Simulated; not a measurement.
# Cs2PAgCl6, a composed functional: a self-consistent calculation at fixed positions

Program: an electronic-structure code (development build), plane waves with its own PAW datasets. The cell is a known structure type with other elements put in, at an estimated volume. It was generated, and needn't be a real material.

## Input

Lengths are in Å, energies in eV and positions fractional. Keys for the starting density, mixing and convergence are left out.

```yaml
crystal:
  lattice:
    - [0.0, 5.284196, 5.284196]
    - [5.284196, 0.0, 5.284196]
    - [5.284196, 5.284196, 0.0]
  atoms:
    - { symbol: Cs, position: [0.25, 0.25, 0.25] }
    - { symbol: Cs, position: [0.75, 0.75, 0.75] }
    - { symbol: P, position: [0.0, 0.0, 0.0] }
    - { symbol: Ag, position: [0.5, 0.5, 0.5] }
    - { symbol: Cl, position: [0.75373, 0.24627, 0.24627] }
    - { symbol: Cl, position: [0.24627, 0.75373, 0.24627] }
    - { symbol: Cl, position: [0.24627, 0.75373, 0.75373] }
    - { symbol: Cl, position: [0.75373, 0.24627, 0.75373] }
    - { symbol: Cl, position: [0.24627, 0.24627, 0.75373] }
    - { symbol: Cl, position: [0.75373, 0.75373, 0.24627] }
kpoints:
  mp_grid: { grid: [2, 2, 2], shift: [0, 0, 0] }
magnetization:
  spin_polarized: false
scf:
  occupations: { method: fermi_dirac }
hamiltonian:
  pseudopotentials: { kind: paw }
  xc:
    exchange: pbe
    correlation: pbe
    exx: { coeff: 0.108, omega: 0.302 }
basis:
  ecutwfc: 420
```

## Result

The hybrid ran on the mesh above. Its free energy and density were then corrected to a 3×3×3 mesh, by adding the change that a PBE run showed between the two meshes.

- Free energy: -26183.0257 eV per cell, -2618.3026 eV per atom (its zero depends on the PAW datasets)
- Valence electrons: 84
- k-points at the start of the run: 3
- Spin: not polarised

Electrons near each atom are the smooth valence density's integral over a sphere (radii in Å: Cs 1.40, P 1.39, Ag 1.40, Cl 1.28). The spheres may overlap, only waves up to 11 Å⁻¹ are summed, and the values aren't ionic charges.

| Atom | Electrons |
|---|---|
| Cs 1 | 6.68 |
| Cs 2 | 6.68 |
| P 3 | 3.73 |
| Ag 4 | 17.87 |
| Cl 5 | 6.17 |
| Cl 6 | 6.17 |
| Cl 7 | 6.17 |
| Cl 8 | 6.17 |
| Cl 9 | 6.17 |
| Cl 10 | 6.17 |

Long-wave Fourier components of the smooth valence density, as its integral over the cell times exp(-iG·r), in electrons:

| h k l | d, Å | Re | Im |
|---|---|---|---|
| 0 0 1 | 6.102 | -12.4 | 0.00 |
| 0 1 0 | 6.102 | -12.4 | 0.00 |
| 1 0 0 | 6.102 | -12.4 | 0.00 |
| 1 1 1 | 6.102 | -12.4 | 0.00 |
| 0 1 1 | 5.284 | 18.9 | 0.00 |
| 1 0 1 | 5.284 | 18.9 | 0.00 |
| 1 1 0 | 5.284 | 18.9 | 0.00 |
| 0 1 -1 | 3.736 | 16.1 | 0.00 |
| 1 0 -1 | 3.736 | 16.1 | 0.00 |
| 1 1 2 | 3.736 | 16.1 | 0.00 |
| 1 -1 0 | 3.736 | 16.1 | 0.00 |
| 1 2 1 | 3.736 | 16.1 | 0.00 |
| 2 1 1 | 3.736 | 16.1 | 0.00 |
| 0 1 2 | 3.187 | -11.6 | 0.00 |

This state isn't known to be the ground state.
